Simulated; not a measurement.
# Se2Hf2Si2, r2SCAN: a self-consistent calculation at fixed positions

Program: an electronic-structure code (development build), plane waves with its own PAW datasets. The cell is a crystal's, with a point defect. It was generated, and needn't be a real material. It carries a charge of +2 e.

## Input

Lengths are in Å, energies in eV and positions fractional. Keys for the starting density, mixing and convergence are left out.

```yaml
crystal:
  lattice:
    - [3.589915, -0.001937, 0.012826]
    - [-0.001937, 3.569518, -0.002634]
    - [0.029398, -0.006037, 8.175903]
  atoms:
    - { symbol: Se, position: [0.038068, 0.621565, 0.236153] }
    - { symbol: Hf, position: [0.538782, 0.994838, 0.719221] }
    - { symbol: Si, position: [0.880111, 0.989865, 0.935239] }
    - { symbol: Si, position: [0.473221, 0.457543, 0.040614] }
    - { symbol: Se, position: [0.90055, 0.52637, 0.629636] }
    - { symbol: Hf, position: [0.425263, 0.98632, 0.383923] }
kpoints:
  mp_grid: { grid: [5, 5, 3], shift: [0.5, 0.0, 0.5] }
magnetization:
  spin_polarized: false
scf:
  occupations: { method: fermi_dirac }
  lower_state_search: "off"
hamiltonian:
  pseudopotentials: { kind: paw }
  xc: r2scan
total_charge: 2
basis:
  ecutwfc: 500
```

## Result

- Free energy: -43729.5162 eV per cell, -7288.2527 eV per atom (its zero depends on the PAW datasets)
- Energy extrapolated to zero smearing: -43729.4645 eV per cell
- Valence electrons: 90
- k-points at the start of the run: 38
- Spin: not polarised

Electrons near each atom are the smooth valence density's integral over a sphere (radii in Å: Se 1.40, Hf 1.40, Si 1.40). The spheres may overlap, only waves up to 11 Å⁻¹ are summed, and the values aren't ionic charges.

| Atom | Electrons |
|---|---|
| Se 1 | 15.42 |
| Hf 2 | 24.58 |
| Si 3 | 3.65 |
| Si 4 | 3.24 |
| Se 5 | 15.43 |
| Hf 6 | 23.91 |

Long-wave Fourier components of the smooth valence density, as the integral over the cell of the density times exp(-iG·r), in electrons:

| h k l | d, Å | Re | Im |
|---|---|---|---|
| 0 0 1 | 8.176 | -25.4 | 4.20 |
| 0 0 2 | 4.088 | -26.9 | -1.84 |
| 1 0 0 | 3.590 | -14.9 | 1.15 |
| 0 1 0 | 3.570 | 18.1 | 12.3 |
| 1 0 1 | 3.296 | -8.36 | -9.18 |
| 1 0 -1 | 3.278 | 28.0 | 11.5 |
| 0 1 -1 | 3.273 | -16.9 | -9.06 |
| 0 1 1 | 3.270 | -3.14 | 4.59 |
| 0 0 3 | 2.725 | 24.3 | -9.99 |
| 1 0 2 | 2.707 | 16.1 | -19.6 |
| 0 1 -2 | 2.691 | -7.01 | -29.4 |
| 1 0 -2 | 2.688 | -11.5 | 15.3 |
| 0 1 2 | 2.687 | -4.03 | 14.3 |
| 1 -1 0 | 2.533 | -43.4 | -12.8 |

This state isn't known to be the ground state.
